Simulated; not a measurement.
# MnCo, PBE: a self-consistent calculation at fixed positions

Program: an electronic-structure code (development build), plane waves with its own PAW datasets. The cell is a known structure type with other elements put in, at an estimated volume. It was generated, and needn't be a real material.

## Input

Lengths are in Å, energies in eV and positions fractional. Keys for the starting density, mixing and convergence are left out.

```yaml
crystal:
  lattice:
    - [3.76907293, 1.88453647, 1.88453647]
    - [1.88453647, 3.76907293, 1.88453647]
    - [1.88453647, 1.88453647, 3.76907293]
  atoms:
    - { symbol: Mn, position: [0.0, 0.0, 0.0], spin: 4.27, spin_axis: [0.0, 0.0, 1.0] }
    - { symbol: Co, position: [0.5, 0.5, 0.5], spin: 2.84, spin_axis: [0.47878, 0.0, 0.87794] }
kpoints:
  mp_grid: { grid: [8, 8, 8], shift: [0.5, 0.5, 0.5] }
magnetization:
  noncollinear: true
  spin_orbit: false
scf:
  occupations: { method: cold, width: 0.0415 }
hamiltonian:
  pseudopotentials: { kind: paw }
  xc: pbe
basis:
  ecutwfc: 420
```

## Result

The moments were held by a constraint that the input above leaves out: spin_locking {"lock_directions": true}.

- Free energy: -9024.3313 eV per cell, -4512.1657 eV per atom (its zero depends on the PAW datasets)
- Energy extrapolated to zero smearing: -9024.3315 eV per cell
- Valence electrons: 32
- k-points at the start of the run: 60
- Spin: spinor wavefunctions
- Total spin moment of the cell: about (0.8, 0.0, 4.6) μB

Electrons near each atom are the smooth valence density's integral over a sphere (radii in Å: Mn 1.40, Co 1.39). The spheres may overlap, only waves up to 11 Å⁻¹ are summed, and the values aren't ionic charges. The spin moments are the program's own, under a smooth weight round each atom that overlaps its neighbours', so an atom can show some of a neighbour's spin and they needn't add up to the total.

| Atom | Electrons | Spin moment (x, y, z), μB |
|---|---|---|
| Mn 1 | 14.49 | 0.00, 0.00, 2.90 |
| Co 2 | 16.57 | 0.81, 0.00, 1.54 |

Long-wave Fourier components of the smooth valence density, as its integral over the cell times exp(-iG·r), in electrons:

| h k l | d, Å | Re | Im |
|---|---|---|---|
| 1 1 1 | 4.352 | -2.15 | 0.00 |
| 0 0 1 | 2.273 | -2.12 | 0.00 |
| 0 1 0 | 2.273 | -2.12 | 0.00 |
| 1 0 0 | 2.273 | -2.12 | 0.00 |
| 2 2 2 | 2.176 | 18.3 | 0.00 |
| 0 1 1 | 2.176 | 18.3 | 0.00 |
| 1 0 1 | 2.176 | 18.3 | 0.00 |
| 1 1 0 | 2.176 | 18.3 | 0.00 |
| 1 2 1 | 1.885 | 16.0 | 0.00 |
| 1 1 2 | 1.885 | 16.0 | 0.00 |
| 2 1 1 | 1.885 | 16.0 | 0.00 |
| 1 2 2 | 1.729 | -1.93 | 0.00 |
| 2 1 2 | 1.729 | -1.93 | 0.00 |
| 2 2 1 | 1.729 | -1.93 | 0.00 |
